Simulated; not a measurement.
# ClLuO4Bi2, PBE: a self-consistent calculation at fixed positions

Program: an electronic-structure code (development build), plane waves with its own PAW datasets. The cell is strained, with displaced atoms. It was generated, and needn't be a real material.

## Input

Lengths are in Å, energies in eV and positions fractional. Keys for the starting density, mixing and convergence are left out.

```yaml
crystal:
  lattice:
    - [3.894509, 0.08611, -0.058026]
    - [0.08611, 4.053313, 0.045351]
    - [-0.13441, 0.10505, 8.979303]
  atoms:
    - { symbol: Cl, position: [0.015733, 0.985348, 0.491476] }
    - { symbol: Lu, position: [0.022018, 0.939971, 0.002764] }
    - { symbol: O, position: [0.480323, 0.984068, 0.843871] }
    - { symbol: O, position: [0.035956, 0.499687, 0.852724] }
    - { symbol: O, position: [0.46366, 0.975231, 0.14863] }
    - { symbol: O, position: [0.999417, 0.474086, 0.151777] }
    - { symbol: Bi, position: [0.482854, 0.508295, 0.722853] }
    - { symbol: Bi, position: [0.501032, 0.512332, 0.283281] }
kpoints:
  mp_grid: { grid: [5, 5, 2], shift: [0.5, 0.5, 0.5] }
magnetization:
  spin_polarized: false
scf:
  occupations: { method: fermi_dirac, width: 0.0633 }
  lower_state_search: "off"
hamiltonian:
  pseudopotentials: { kind: paw }
  xc: pbe
basis:
  ecutwfc: 420
```

## Result

- Free energy: -42880.1413 eV per cell, -5360.0177 eV per atom (its zero depends on the PAW datasets)
- Energy extrapolated to zero smearing: -42880.1413 eV per cell
- Valence electrons: 86
- k-points at the start of the run: 25
- Spin: not polarised

Electrons near each atom are the smooth valence density's integral over a sphere (radii in Å: Cl 1.28, Lu 1.40, O 0.95, Bi 1.40). The spheres may overlap, only waves up to 11 Å⁻¹ are summed, and the values aren't ionic charges.

| Atom | Electrons |
|---|---|
| Cl 1 | 6.17 |
| Lu 2 | 22.92 |
| O 3 | 5.65 |
| O 4 | 5.68 |
| O 5 | 5.67 |
| O 6 | 5.65 |
| Bi 7 | 12.69 |
| Bi 8 | 12.63 |

Long-wave Fourier components of the smooth valence density, as its integral over the cell times exp(-iG·r), in electrons:

| h k l | d, Å | Re | Im |
|---|---|---|---|
| 0 0 1 | 8.974 | 25.6 | -0.60 |
| 0 0 2 | 4.487 | -1.09 | 0.52 |
| 0 1 0 | 4.050 | 3.29 | 9.51 |
| 1 0 0 | 3.890 | 4.59 | -7.06 |
| 0 1 1 | 3.725 | 16.7 | 6.26 |
| 0 1 -1 | 3.659 | 16.8 | 7.08 |
| 1 0 -1 | 3.610 | 16.6 | -2.73 |
| 1 0 1 | 3.530 | 19.4 | -4.66 |
| 0 1 2 | 3.043 | 33.7 | 4.68 |
| 0 0 3 | 2.991 | 4.89 | -2.21 |
| 1 0 -2 | 2.985 | 34.9 | -0.47 |
| 0 1 -2 | 2.971 | 33.7 | 6.55 |
| 1 0 2 | 2.896 | 34.4 | -1.90 |
| 1 1 0 | 2.869 | 17.4 | 1.34 |

This state isn't known to be the ground state.
